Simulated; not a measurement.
# TlBr, PBE: a self-consistent calculation at fixed positions

Program: an electronic-structure code (development build), plane waves with its own PAW datasets. The cell is a known structure type with other elements put in, at an estimated volume. It was generated, and needn't be a real material.

## Input

Lengths are in Å, energies in eV and positions fractional. Keys for the starting density, mixing and convergence are left out.

```yaml
crystal:
  lattice:
    - [3.899121, 0.0, 0.0]
    - [0.0, 3.899121, 0.0]
    - [0.0, 0.0, 3.899121]
  atoms:
    - { symbol: Tl, position: [0.0, 0.0, 0.0] }
    - { symbol: Br, position: [0.5, 0.5, 0.5] }
kpoints:
  mp_grid: { grid: [5, 5, 5], shift: [0.0, 0.0, 0.0] }
magnetization:
  spin_polarized: false
scf:
  occupations: { method: fermi_dirac }
  lower_state_search: "off"
hamiltonian:
  pseudopotentials: { kind: paw }
  xc: pbe
basis:
  ecutwfc: 420
```

## Result

- Free energy: -14228.9450 eV per cell, -7114.4725 eV per atom (its zero depends on the PAW datasets)
- Energy extrapolated to zero smearing: -14228.9450 eV per cell
- Valence electrons: 20
- k-points at the start of the run: 10
- Spin: not polarised

Electrons near each atom are the smooth valence density's integral over a sphere (radii in Å: Tl 1.40, Br 1.40). The spheres may overlap, only waves up to 11 Å⁻¹ are summed, and the values aren't ionic charges.

| Atom | Electrons |
|---|---|
| Tl 1 | 11.14 |
| Br 2 | 6.05 |

Long-wave Fourier components of the smooth valence density, as its integral over the cell times exp(-iG·r), in electrons:

| h k l | d, Å | Re | Im |
|---|---|---|---|
| 0 0 1 | 3.899 | 4.45 | 0.00 |
| 0 1 0 | 3.899 | 4.45 | 0.00 |
| 1 0 0 | 3.899 | 4.45 | 0.00 |
| 0 1 1 | 2.757 | 8.70 | 0.00 |
| 0 1 -1 | 2.757 | 8.70 | 0.00 |
| 1 0 1 | 2.757 | 8.70 | 0.00 |
| 1 0 -1 | 2.757 | 8.70 | 0.00 |
| 1 1 0 | 2.757 | 8.70 | 0.00 |
| 1 -1 0 | 2.757 | 8.70 | 0.00 |
| 1 1 1 | 2.251 | 3.48 | 0.00 |
| 1 1 -1 | 2.251 | 3.48 | 0.00 |
| 1 -1 1 | 2.251 | 3.48 | 0.00 |
| 1 -1 -1 | 2.251 | 3.48 | 0.00 |
| 0 0 2 | 1.950 | 4.27 | 0.00 |

This state isn't known to be the ground state.
